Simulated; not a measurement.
# Hg2Rb2Y2Se6, r2SCAN: a self-consistent calculation at fixed positions

Program: an electronic-structure code (development build), plane waves with its own PAW datasets. The cell is a known structure type with other elements put in, then strained and with its atoms displaced. It was generated, and needn't be a real material.

## Input

Lengths are in Å, energies in eV and positions fractional. Keys for the starting density, mixing and convergence are left out.

```yaml
crystal:
  lattice:
    - [4.182197, 0.001176, 0.011031]
    - [2.088894, -7.860284, 0.013959]
    - [-0.028728, 0.011724, -10.879011]
  atoms:
    - { symbol: Hg, position: [0.515175, 0.10116, 0.757115] }
    - { symbol: Hg, position: [0.531231, 0.932317, 0.243325] }
    - { symbol: Rb, position: [0.730255, 0.510447, 0.757615] }
    - { symbol: Rb, position: [0.289758, 0.485332, 0.238785] }
    - { symbol: "Y", position: [0.965598, 0.986632, 0.991364] }
    - { symbol: "Y", position: [0.015358, 0.991485, 0.495155] }
    - { symbol: Se, position: [0.385722, 0.24396, 0.961805] }
    - { symbol: Se, position: [0.571868, 0.759306, 0.46585] }
    - { symbol: Se, position: [0.575083, 0.765661, 0.052325] }
    - { symbol: Se, position: [0.401052, 0.237115, 0.541461] }
    - { symbol: Se, position: [0.038992, 0.868192, 0.75727] }
    - { symbol: Se, position: [0.909594, 0.104195, 0.261908] }
kpoints:
  mp_grid: { grid: [5, 3, 2], shift: [0.5, 0.0, 0.5] }
magnetization:
  spin_polarized: false
scf:
  occupations: { method: fermi_dirac, width: 0.022 }
  lower_state_search: "off"
hamiltonian:
  pseudopotentials: { kind: paw }
  xc: r2scan
basis:
  ecutwfc: 500
```

## Result

- Free energy: -74815.7531 eV per cell, -6234.6461 eV per atom (its zero depends on the PAW datasets)
- Energy extrapolated to zero smearing: -74815.7531 eV per cell
- Valence electrons: 176
- k-points at the start of the run: 15
- Spin: not polarised

Electrons near each atom are the smooth valence density's integral over a sphere (radii in Å: Hg 1.40, Rb 1.40, Y 1.40, Se 1.40). The spheres may overlap, only waves up to 11 Å⁻¹ are summed, and the values aren't ionic charges.

| Atom | Electrons |
|---|---|
| Hg 1 | 18.75 |
| Hg 2 | 18.83 |
| Rb 3 | 7.45 |
| Rb 4 | 7.45 |
| Y 5 | 8.85 |
| Y 6 | 8.87 |
| Se 7 | 15.14 |
| Se 8 | 15.12 |
| Se 9 | 15.22 |
| Se 10 | 15.10 |
| Se 11 | 15.19 |
| Se 12 | 15.32 |

Long-wave Fourier components of the smooth valence density, as its integral over the cell times exp(-iG·r), in electrons:

| h k l | d, Å | Re | Im |
|---|---|---|---|
| 0 0 1 | 10.879 | 1.72 | -0.32 |
| 0 1 0 | 7.861 | 61.5 | -0.32 |
| 0 1 -1 | 6.378 | -12.2 | 4.20 |
| 0 1 1 | 6.365 | 12.1 | -2.97 |
| 0 0 2 | 5.439 | -9.74 | 1.36 |
| 0 1 -2 | 4.478 | -20.4 | -1.58 |
| 0 1 2 | 4.468 | -13.3 | 4.63 |
| 1 0 0 | 4.042 | -38.4 | 4.69 |
| 1 1 0 | 4.041 | -18.2 | 11.4 |
| 0 2 0 | 3.930 | -9.69 | 0.48 |
| 1 1 -1 | 3.795 | 18.2 | 3.10 |
| 1 0 -1 | 3.795 | -8.08 | -2.79 |
| 1 0 1 | 3.784 | 6.86 | 3.93 |
| 1 1 1 | 3.781 | -23.6 | 3.67 |

This state isn't known to be the ground state.
